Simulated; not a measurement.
# Ir2As2Se2, HSE06: a self-consistent calculation at fixed positions

Program: an electronic-structure code (development build), plane waves with its own PAW datasets. The cell is a known structure type with other elements put in, at an estimated volume. It was generated, and needn't be a real material.

## Input

Lengths are in Å, energies in eV and positions fractional. Keys for the starting density, mixing and convergence are left out.

```yaml
crystal:
  lattice:
    - [4.862215, 0.0, 0.0]
    - [0.0, 5.843837, 0.0]
    - [-0.012424, 0.0, 3.558231]
  atoms:
    - { symbol: Ir, position: [0.24824, 0.0, 0.2448] }
    - { symbol: Ir, position: [0.75176, 0.5, 0.7552] }
    - { symbol: As, position: [0.04766, 0.37149, 0.25547] }
    - { symbol: As, position: [0.95234, 0.87149, 0.74453] }
    - { symbol: Se, position: [0.44104, 0.62236, 0.24239] }
    - { symbol: Se, position: [0.55896, 0.12236, 0.75761] }
kpoints:
  mp_grid: { grid: [2, 2, 3], shift: [0, 0, 0] }
magnetization:
  spin_polarized: false
scf:
  occupations: { method: gaussian, width: 0.2097 }
hamiltonian:
  pseudopotentials: { kind: paw }
  xc: hse06
basis:
  ecutwfc: 420
```

## Result

The hybrid ran on the mesh above. Its free energy and density were then corrected to a 4×3×5 mesh, by adding the change that a PBE run showed between the two meshes.

- Free energy: -44532.9973 eV per cell, -7422.1662 eV per atom (its zero depends on the PAW datasets)
- Valence electrons: 96
- k-points at the start of the run: 8
- Spin: not polarised

Electrons near each atom are the smooth valence density's integral over a sphere (radii in Å: Ir 1.40, As 1.40, Se 1.40). The spheres may overlap, only waves up to 11 Å⁻¹ are summed, and the values aren't ionic charges.

| Atom | Electrons |
|---|---|
| Ir 1 | 16.48 |
| Ir 2 | 16.48 |
| As 3 | 14.54 |
| As 4 | 14.54 |
| Se 5 | 15.48 |
| Se 6 | 15.48 |

Long-wave Fourier components of the smooth valence density, as the integral over the cell of the density times exp(-iG·r), in electrons:

| h k l | d, Å | Re | Im |
|---|---|---|---|
| 1 0 0 | 4.862 | -0.78 | 0.00 |
| 1 1 0 | 3.738 | 1.30 | -12.9 |
| 1 -1 0 | 3.738 | -1.30 | -12.9 |
| 0 0 1 | 3.558 | 1.14 | 0.00 |
| 0 1 1 | 3.039 | 0.58 | 9.43 |
| 0 1 -1 | 3.039 | -0.58 | -9.43 |
| 0 2 0 | 2.922 | 19.3 | -1.65 |
| 1 0 -1 | 2.876 | 30.9 | 0.00 |
| 1 0 1 | 2.867 | -33.9 | 0.00 |
| 1 1 -1 | 2.581 | 25.3 | 0.98 |
| 1 -1 -1 | 2.581 | -25.3 | 0.98 |
| 1 1 1 | 2.574 | -24.5 | -1.85 |
| 1 -1 1 | 2.574 | 24.5 | -1.85 |
| 1 2 0 | 2.505 | -1.10 | 34.6 |

This state isn't known to be the ground state.
